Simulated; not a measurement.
# CO4H, r2SCAN: a self-consistent calculation at fixed positions

Program: an electronic-structure code (development build), plane waves with its own PAW datasets. The system is an isolated atom, molecule or cluster in a periodic box.

## Input

Lengths are in Å, energies in eV and positions fractional. Keys for the starting density, mixing and convergence are left out.

```yaml
crystal:
  lattice:
    - [11.861849, 0.0, 0.0]
    - [0.0, 11.391382, 0.0]
    - [0.0, 0.0, 11.379753]
  atoms:
    - { symbol: C, position: [0.525609906, 0.507138065, 0.477337074] }
    - { symbol: O, position: [0.466469754, 0.411623289, 0.449446188] }
    - { symbol: H, position: [0.395297395, 0.424292991, 0.412043912] }
    - { symbol: O, position: [0.604702605, 0.515018219, 0.433334539] }
    - { symbol: O, position: [0.542946004, 0.495384562, 0.587956088] }
    - { symbol: O, position: [0.464964817, 0.588376711, 0.467469291] }
kpoints:
  mp_grid: { grid: [1, 1, 1], shift: [0.0, 0.0, 0.0] }
magnetization:
  spin_polarized: false
scf:
  occupations: { method: fermi_dirac }
  lower_state_search: "off"
hamiltonian:
  pseudopotentials: { kind: paw }
  xc: r2scan
total_charge: 1
basis:
  ecutwfc: 500
```

## Result

- Free energy: -2517.2232 eV per cell, -419.5372 eV per atom (its zero depends on the PAW datasets)
- Energy extrapolated to zero smearing: -2517.0995 eV per cell
- Valence electrons: 28
- k-points at the start of the run: 1
- Spin: not polarised

Electrons near each atom are the smooth valence density's integral over a sphere (radii in Å: C 1.06, O 0.95, H 0.66). The spheres may overlap, only waves up to 11 Å⁻¹ are summed, and the values aren't ionic charges.

| Atom | Electrons |
|---|---|
| C 1 | 8.43 |
| O 2 | 5.96 |
| H 3 | 1.04 |
| O 4 | 6.07 |
| O 5 | 5.58 |
| O 6 | 5.84 |

Long-wave Fourier components of the smooth valence density, as its integral over the cell times exp(-iG·r), in electrons:

| h k l | d, Å | Re | Im |
|---|---|---|---|
| 1 0 0 | 11.862 | -25.5 | 2.76 |
| 0 1 0 | 11.391 | -25.4 | 0.20 |
| 0 0 1 | 11.380 | -25.4 | -3.17 |
| 1 1 0 | 8.216 | 22.6 | -3.20 |
| 1 -1 0 | 8.216 | 23.5 | -2.96 |
| 1 0 1 | 8.212 | 23.0 | 0.30 |
| 1 0 -1 | 8.212 | 23.3 | -4.87 |
| 0 1 1 | 8.051 | 22.8 | 2.30 |
| 0 1 -1 | 8.051 | 23.1 | -2.90 |
| 1 1 1 | 6.661 | -20.3 | 1.05 |
| 1 1 -1 | 6.661 | -20.7 | 4.58 |
| 1 -1 1 | 6.661 | -21.4 | 0.02 |
| 1 -1 -1 | 6.661 | -21.1 | 4.72 |
| 2 0 0 | 5.931 | 19.1 | -3.85 |

This state isn't known to be the ground state.
